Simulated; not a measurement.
# Cu2CaS2, r2SCAN0: a self-consistent calculation at fixed positions

Program: an electronic-structure code (development build), plane waves with its own PAW datasets. The cell is strained, with displaced atoms. It was generated, and needn't be a real material.

## Input

Lengths are in Å, energies in eV and positions fractional. Keys for the starting density, mixing and convergence are left out.

```yaml
crystal:
  lattice:
    - [1.996357, 3.462349, 0.039161]
    - [-2.012092, 3.471433, 0.029749]
    - [0.015582, 0.065868, 6.541691]
  atoms:
    - { symbol: Cu, position: [0.325996, 0.359278, 0.369383] }
    - { symbol: Cu, position: [0.693223, 0.663786, 0.617003] }
    - { symbol: Ca, position: [0.00631, 0.998087, 0.003913] }
    - { symbol: S, position: [0.282545, 0.387924, 0.71899] }
    - { symbol: S, position: [0.760656, 0.593076, 0.236206] }
kpoints:
  mp_grid: { grid: [2, 2, 1], shift: [0, 0, 0] }
magnetization:
  spin_polarized: false
scf:
  occupations: { method: methfessel_paxton, width: 0.0599 }
hamiltonian:
  pseudopotentials: { kind: paw }
  xc: r2scan0
basis:
  ecutwfc: 500
```

## Result

The hybrid ran on the mesh above. Its free energy and density were then corrected to a 5×5×3 mesh, by adding the change that an r2SCAN run showed between the two meshes.

- Free energy: -16896.2596 eV per cell, -3379.2519 eV per atom (its zero depends on the PAW datasets)
- Valence electrons: 60
- k-points at the start of the run: 4
- Spin: not polarised

Electrons near each atom are the smooth valence density's integral over a sphere (radii in Å: Cu 1.40, Ca 1.40, S 1.32). The spheres may overlap, only waves up to 11 Å⁻¹ are summed, and the values aren't ionic charges.

| Atom | Electrons |
|---|---|
| Cu 1 | 18.69 |
| Cu 2 | 18.61 |
| Ca 3 | 8.43 |
| S 4 | 5.55 |
| S 5 | 5.57 |

Long-wave Fourier components of the smooth valence density, as its integral over the cell times exp(-iG·r), in electrons:

| h k l | d, Å | Re | Im |
|---|---|---|---|
| 0 0 1 | 6.541 | -17.5 | -1.36 |
| 0 1 0 | 3.477 | -16.9 | 1.06 |
| 1 1 0 | 3.466 | -13.2 | 2.19 |
| 1 0 0 | 3.463 | -6.67 | 0.60 |
| 0 0 2 | 3.270 | 0.55 | -1.98 |
| 1 1 1 | 3.088 | 29.7 | -3.18 |
| 1 0 1 | 3.079 | 0.79 | -0.15 |
| 0 1 1 | 3.078 | 4.29 | 0.79 |
| 0 1 -1 | 3.063 | 31.4 | -2.88 |
| 1 0 -1 | 3.043 | 27.7 | -1.39 |
| 1 1 -1 | 3.038 | 3.35 | 0.18 |
| 1 1 2 | 2.403 | -16.1 | 1.15 |
| 1 0 2 | 2.395 | 28.2 | 0.15 |
| 0 1 2 | 2.389 | 27.7 | 0.88 |

This state isn't known to be the ground state.
